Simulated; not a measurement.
# Pb3Li8, PBE with spin-orbit coupling: a self-consistent calculation at fixed positions

Program: an electronic-structure code (development build), plane waves with its own PAW datasets. The cell is strained, with displaced atoms. It was generated, and needn't be a real material.

## Input

Lengths are in Å, energies in eV and positions fractional. Keys for the starting density, mixing and convergence are left out.

```yaml
crystal:
  lattice:
    - [5.116124, 0.059585, -0.011169]
    - [-2.506459, 4.008675, 0.079871]
    - [-2.565945, 1.509006, 10.532698]
  atoms:
    - { symbol: Pb, position: [0.997927, 0.011186, 0.965413] }
    - { symbol: Li, position: [0.263619, 0.725203, 0.822773] }
    - { symbol: Li, position: [0.668427, 0.21589, 0.205611] }
    - { symbol: Li, position: [0.337147, 0.62136, 0.079746] }
    - { symbol: Li, position: [0.737468, 0.420841, 0.912596] }
    - { symbol: Li, position: [0.086088, 0.85496, 0.291251] }
    - { symbol: Li, position: [0.818755, 0.971971, 0.728855] }
    - { symbol: Pb, position: [0.479036, 0.518144, 0.37152] }
    - { symbol: Pb, position: [0.561218, 0.536558, 0.65203] }
    - { symbol: Li, position: [0.166272, 0.760793, 0.549476] }
    - { symbol: Li, position: [0.868361, 0.171617, 0.439072] }
kpoints:
  mp_grid: { grid: [4, 5, 2], shift: [0.0, 0.5, 0.0] }
magnetization:
  noncollinear: true
  spin_orbit: true
scf:
  occupations: { method: fermi_dirac }
hamiltonian:
  pseudopotentials: { kind: paw_fr }
  xc: pbe
basis:
  ecutwfc: 420
```

## Result

- Free energy: -37474.3747 eV per cell, -3406.7613 eV per atom (its zero depends on the PAW datasets)
- Energy extrapolated to zero smearing: -37474.3298 eV per cell
- Valence electrons: 66
- k-points at the start of the run: 22
- Spin: spinor wavefunctions, with every site's spin moment under 0.01 μB

Electrons near each atom are the smooth valence density's integral over a sphere (radii in Å: Pb 1.40, Li 1.40). The spheres may overlap, only waves up to 11 Å⁻¹ are summed, and the values aren't ionic charges.

| Atom | Electrons |
|---|---|
| Pb 1 | 12.18 |
| Li 2 | 2.56 |
| Li 3 | 2.49 |
| Li 4 | 2.55 |
| Li 5 | 2.82 |
| Li 6 | 2.61 |
| Li 7 | 3.42 |
| Pb 8 | 12.17 |
| Pb 9 | 12.24 |
| Li 10 | 2.61 |
| Li 11 | 2.66 |

Long-wave Fourier components of the smooth valence density, as its integral over the cell times exp(-iG·r), in electrons:

| h k l | d, Å | Re | Im |
|---|---|---|---|
| 0 0 1 | 10.497 | -3.33 | 3.93 |
| 0 0 2 | 5.248 | 4.11 | 7.02 |
| 1 0 0 | 4.337 | -6.40 | 3.27 |
| 1 -1 -1 | 4.248 | -4.26 | -3.99 |
| 1 0 -1 | 4.193 | 21.6 | -2.96 |
| 1 -1 0 | 4.099 | 22.5 | 2.18 |
| 0 1 0 | 3.984 | -7.98 | 5.47 |
| 0 1 1 | 3.944 | 12.9 | -1.80 |
| 1 0 1 | 3.845 | 12.3 | 0.89 |
| 1 -1 -2 | 3.794 | 5.74 | -1.52 |
| 1 0 -2 | 3.564 | 8.53 | -7.28 |
| 0 1 -1 | 3.539 | 18.4 | -3.17 |
| 0 0 3 | 3.499 | 18.7 | 2.17 |
| 1 -1 1 | 3.498 | -1.92 | 3.08 |

This state isn't known to be the ground state.
